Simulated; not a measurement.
# Rb2Zr2Si12, a composed functional: a self-consistent calculation at fixed positions

Program: an electronic-structure code (development build), plane waves with its own PAW datasets. The cell is a known structure type with other elements put in, at an estimated volume. It was generated, and needn't be a real material.

## Input

Lengths are in Å, energies in eV and positions fractional. Keys for the starting density, mixing and convergence are left out.

```yaml
crystal:
  lattice:
    - [4.286087, 6.403861, 0.0]
    - [4.286087, -6.403861, 0.0]
    - [0.0, 0.0, -6.242286]
  atoms:
    - { symbol: Rb, position: [0.25, 0.75, 0.5468] }
    - { symbol: Rb, position: [0.75, 0.25, 0.4532] }
    - { symbol: Zr, position: [0.5, 0.0, 0.0] }
    - { symbol: Zr, position: [0.0, 0.5, 0.0] }
    - { symbol: Si, position: [0.4294, 0.5706, 0.8541] }
    - { symbol: Si, position: [0.0706, 0.9294, 0.8541] }
    - { symbol: Si, position: [0.5706, 0.4294, 0.1459] }
    - { symbol: Si, position: [0.9294, 0.0706, 0.1459] }
    - { symbol: Si, position: [0.6855, 0.9263, 0.7524] }
    - { symbol: Si, position: [0.8145, 0.5737, 0.7524] }
    - { symbol: Si, position: [0.9263, 0.6855, 0.2476] }
    - { symbol: Si, position: [0.5737, 0.8145, 0.2476] }
    - { symbol: Si, position: [0.3145, 0.0737, 0.2476] }
    - { symbol: Si, position: [0.1855, 0.4263, 0.2476] }
    - { symbol: Si, position: [0.0737, 0.3145, 0.7524] }
    - { symbol: Si, position: [0.4263, 0.1855, 0.7524] }
kpoints:
  mp_grid: { grid: [3, 3, 3], shift: [0.0, 0.0, 0.5] }
magnetization:
  spin_polarized: false
scf:
  occupations: { method: fermi_dirac }
  lower_state_search: "off"
hamiltonian:
  pseudopotentials: { kind: paw }
  xc: { exchange: { b88: 0.45, pbe: 0.55 }, correlation: pbe }
basis:
  ecutwfc: 420
```

## Result

- Free energy: -22555.4306 eV per cell, -1409.7144 eV per atom (its zero depends on the PAW datasets)
- Energy extrapolated to zero smearing: -22555.2768 eV per cell
- Valence electrons: 90
- k-points at the start of the run: 8
- Spin: not polarised

Electrons near each atom are the smooth valence density's integral over a sphere (radii in Å: Rb 1.40, Zr 1.40, Si 1.40). The spheres may overlap, only waves up to 11 Å⁻¹ are summed, and the values aren't ionic charges.

| Atom | Electrons |
|---|---|
| Rb 1 | 7.66 |
| Rb 2 | 7.66 |
| Zr 3 | 10.78 |
| Zr 4 | 10.78 |
| Si 5 | 3.02 |
| Si 6 | 3.02 |
| Si 7 | 3.02 |
| Si 8 | 3.02 |
| Si 9 | 3.18 |
| Si 10 | 3.18 |
| Si 11 | 3.18 |
| Si 12 | 3.18 |
| Si 13 | 3.18 |
| Si 14 | 3.18 |
| Si 15 | 3.18 |
| Si 16 | 3.18 |

Long-wave Fourier components of the smooth valence density, as its integral over the cell times exp(-iG·r), in electrons:

| h k l | d, Å | Re | Im |
|---|---|---|---|
| 1 -1 0 | 6.404 | -25.9 | 0.00 |
| 0 0 1 | 6.242 | 13.6 | 0.00 |
| 0 1 1 | 4.695 | -2.34 | 0.00 |
| 0 1 -1 | 4.695 | 2.34 | 0.00 |
| 1 0 1 | 4.695 | 2.34 | 0.00 |
| 1 0 -1 | 4.695 | -2.34 | 0.00 |
| 1 -1 1 | 4.470 | -2.04 | 0.00 |
| 1 -1 -1 | 4.470 | -2.04 | 0.00 |
| 1 1 0 | 4.286 | -9.45 | 0.00 |
| 0 2 0 | 3.562 | 7.92 | 0.00 |
| 2 0 0 | 3.562 | 7.92 | 0.00 |
| 1 1 1 | 3.533 | -20.4 | 0.00 |
| 1 1 -1 | 3.533 | -20.4 | 0.00 |
| 1 -2 1 | 3.259 | -1.28 | 0.00 |

This state isn't known to be the ground state.
